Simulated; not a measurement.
# YB2Ru3, r2SCAN: a self-consistent calculation at fixed positions

Program: an electronic-structure code (development build), plane waves with its own PAW datasets. The cell is a known structure type with other elements put in, then strained and with its atoms displaced. It was generated, and needn't be a real material.

## Input

Lengths are in Å, energies in eV and positions fractional. Keys for the starting density, mixing and convergence are left out.

```yaml
crystal:
  lattice:
    - [2.805072, 4.868487, 0.043408]
    - [-2.855406, 4.897547, 0.070924]
    - [-0.01515, 0.036345, 3.121759]
  atoms:
    - { symbol: "Y", position: [0.000795, 0.994308, 0.935043] }
    - { symbol: B, position: [0.339064, 0.336699, 0.973611] }
    - { symbol: B, position: [0.690678, 0.663674, 0.978661] }
    - { symbol: Ru, position: [0.518979, 0.500869, 0.5175] }
    - { symbol: Ru, position: [0.50457, 0.971015, 0.499931] }
    - { symbol: Ru, position: [0.995135, 0.499962, 0.471231] }
kpoints:
  mp_grid: { grid: [4, 4, 6], shift: [0.0, 0.5, 0.0] }
magnetization:
  spin_polarized: false
scf:
  occupations: { method: fermi_dirac }
  lower_state_search: "off"
hamiltonian:
  pseudopotentials: { kind: paw }
  xc: r2scan
basis:
  ecutwfc: 500
```

## Result

- Free energy: -21847.1514 eV per cell, -3641.1919 eV per atom (its zero depends on the PAW datasets)
- Energy extrapolated to zero smearing: -21847.0856 eV per cell
- Valence electrons: 65
- k-points at the start of the run: 48
- Spin: not polarised

Electrons near each atom are the smooth valence density's integral over a sphere (radii in Å: Y 1.40, B 1.15, Ru 1.40). The spheres may overlap, only waves up to 11 Å⁻¹ are summed, and the values aren't ionic charges.

| Atom | Electrons |
|---|---|
| Y 1 | 8.84 |
| B 2 | 2.77 |
| B 3 | 3.14 |
| Ru 4 | 15.33 |
| Ru 5 | 15.33 |
| Ru 6 | 15.39 |

Long-wave Fourier components of the smooth valence density, as the integral over the cell of the density times exp(-iG·r), in electrons:

| h k l | d, Å | Re | Im |
|---|---|---|---|
| 0 1 0 | 4.918 | -7.69 | 2.76 |
| 1 1 0 | 4.882 | -7.45 | -3.58 |
| 1 0 0 | 4.875 | -7.05 | 2.50 |
| 0 0 1 | 3.121 | -21.9 | 1.96 |
| 1 2 0 | 2.834 | -1.46 | -1.50 |
| 1 -1 0 | 2.830 | -1.88 | 0.20 |
| 2 1 0 | 2.809 | -1.87 | 2.42 |
| 0 1 1 | 2.659 | 11.4 | 0.77 |
| 1 1 1 | 2.658 | 11.3 | 6.95 |
| 1 0 1 | 2.633 | 11.5 | -2.27 |
| 1 0 -1 | 2.624 | 11.6 | -0.55 |
| 0 1 -1 | 2.612 | 11.3 | -3.57 |
| 1 1 -1 | 2.602 | 11.1 | -1.22 |
| 0 2 0 | 2.459 | 25.9 | 2.99 |

This state isn't known to be the ground state.
